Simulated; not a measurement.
# LuRh2Ge2, PBE: a self-consistent calculation at fixed positions

Program: an electronic-structure code (development build), plane waves with its own PAW datasets. The cell is a known structure type with other elements put in, then strained and with its atoms displaced. It was generated, and needn't be a real material.

## Input

Lengths are in Å, energies in eV and positions fractional. Keys for the starting density, mixing and convergence are left out.

```yaml
crystal:
  lattice:
    - [-0.002272, 4.0179, -0.025628]
    - [3.954291, -0.002272, 0.049376]
    - [1.914463, 2.039759, -4.878501]
  atoms:
    - { symbol: Lu, position: [0.958369, 0.971835, 0.007356] }
    - { symbol: Rh, position: [0.793955, 0.356982, 0.455683] }
    - { symbol: Rh, position: [0.286036, 0.79642, 0.455713] }
    - { symbol: Ge, position: [0.316191, 0.422498, 0.221991] }
    - { symbol: Ge, position: [0.576245, 0.652194, 0.785537] }
kpoints:
  mp_grid: { grid: [5, 5, 4], shift: [0.5, 0.5, 0.0] }
magnetization:
  spin_polarized: false
scf:
  occupations: { method: fermi_dirac }
  lower_state_search: "off"
hamiltonian:
  pseudopotentials: { kind: paw }
  xc: pbe
basis:
  ecutwfc: 420
```

## Result

- Free energy: -36128.6654 eV per cell, -7225.7331 eV per atom (its zero depends on the PAW datasets)
- Energy extrapolated to zero smearing: -36128.6241 eV per cell
- Valence electrons: 87
- k-points at the start of the run: 51
- Spin: not polarised

Electrons near each atom are the smooth valence density's integral over a sphere (radii in Å: Lu 1.40, Rh 1.40, Ge 1.40). The spheres may overlap, only waves up to 11 Å⁻¹ are summed, and the values aren't ionic charges.

| Atom | Electrons |
|---|---|
| Lu 1 | 23.02 |
| Rh 2 | 16.96 |
| Rh 3 | 16.68 |
| Ge 4 | 14.60 |
| Ge 5 | 13.56 |

Long-wave Fourier components of the smooth valence density, as the integral over the cell of the density times exp(-iG·r), in electrons:

| h k l | d, Å | Re | Im |
|---|---|---|---|
| 0 0 1 | 4.889 | -1.33 | -8.92 |
| 1 0 1 | 3.733 | 0.64 | -1.61 |
| 1 0 0 | 3.699 | 5.20 | -0.06 |
| 0 1 0 | 3.697 | -1.09 | 9.39 |
| 0 1 1 | 3.634 | 6.94 | 5.92 |
| 1 -1 0 | 2.819 | 12.5 | 6.92 |
| 1 1 1 | 2.817 | 15.8 | 16.6 |
| 1 0 2 | 2.547 | 21.4 | 4.47 |
| 0 1 -1 | 2.546 | 26.1 | -0.77 |
| 1 0 -1 | 2.515 | 23.5 | 8.44 |
| 0 1 2 | 2.485 | 18.9 | -1.08 |
| 1 -1 1 | 2.471 | 34.6 | 11.7 |
| 1 1 0 | 2.450 | 26.8 | -5.09 |
| 0 0 2 | 2.445 | 14.0 | 8.65 |

This state isn't known to be the ground state.
